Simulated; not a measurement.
# B2C2SiLa2, a composed functional: a self-consistent calculation at fixed positions

Program: an electronic-structure code (development build), plane waves with its own PAW datasets. The cell is a crystal's, with a point defect. It was generated, and needn't be a real material.

## Input

Lengths are in Å, energies in eV and positions fractional. Keys for the starting density, mixing and convergence are left out.

```yaml
crystal:
  lattice:
    - [3.694734, 0.011699, 0.029592]
    - [1.82372, -7.47497, 0.075097]
    - [-0.031556, 0.031813, -3.96335]
  atoms:
    - { symbol: B, position: [0.001036, 0.996801, 0.980994] }
    - { symbol: C, position: [0.10363, 0.793494, 0.012177] }
    - { symbol: C, position: [0.900505, 0.208474, 0.005971] }
    - { symbol: Si, position: [0.21534, 0.566612, 0.004715] }
    - { symbol: B, position: [0.802697, 0.433599, 0.008646] }
    - { symbol: La, position: [0.366628, 0.272234, 0.505009] }
    - { symbol: La, position: [0.624958, 0.726175, 0.503761] }
kpoints:
  mp_grid: { grid: [5, 3, 5], shift: [0.0, 0.0, 0.0] }
magnetization:
  spin_polarized: false
scf:
  occupations: { method: methfessel_paxton, width: 0.2883 }
  lower_state_search: "off"
hamiltonian:
  pseudopotentials: { kind: paw }
  xc: { exchange: { rpbe: 0.47, slater: 0.53 }, correlation: pbesol }
basis:
  ecutwfc: 420
```

## Result

- Free energy: -13691.7138 eV per cell, -1955.9591 eV per atom (its zero depends on the PAW datasets)
- Energy extrapolated to zero smearing: -13691.7151 eV per cell
- Valence electrons: 40
- k-points at the start of the run: 38
- Spin: not polarised

Electrons near each atom are the smooth valence density's integral over a sphere (radii in Å: B 1.15, C 1.06, Si 1.40, La 1.40). The spheres may overlap, only waves up to 11 Å⁻¹ are summed, and the values aren't ionic charges.

| Atom | Electrons |
|---|---|
| B 1 | 3.12 |
| C 2 | 4.13 |
| C 3 | 3.87 |
| Si 4 | 4.40 |
| B 5 | 3.00 |
| La 6 | 8.31 |
| La 7 | 8.35 |

Long-wave Fourier components of the smooth valence density, as its integral over the cell times exp(-iG·r), in electrons:

| h k l | d, Å | Re | Im |
|---|---|---|---|
| 0 1 0 | 7.480 | -3.54 | 0.30 |
| 0 0 1 | 3.963 | -0.16 | 0.04 |
| 0 2 0 | 3.740 | -11.4 | 0.00 |
| 1 0 0 | 3.592 | -0.06 | -0.25 |
| 1 1 0 | 3.581 | 0.13 | -0.37 |
| 0 1 -1 | 3.525 | 1.59 | -0.16 |
| 0 1 1 | 3.478 | 1.83 | 0.20 |
| 1 -1 0 | 2.978 | 4.51 | -0.07 |
| 1 2 0 | 2.959 | 5.02 | 0.72 |
| 0 2 -1 | 2.742 | 5.10 | 0.30 |
| 0 2 1 | 2.698 | 5.00 | 0.51 |
| 1 1 -1 | 2.683 | 8.54 | -0.11 |
| 1 0 -1 | 2.677 | 9.31 | 0.62 |
| 1 0 1 | 2.646 | 9.10 | 0.17 |

This state isn't known to be the ground state.
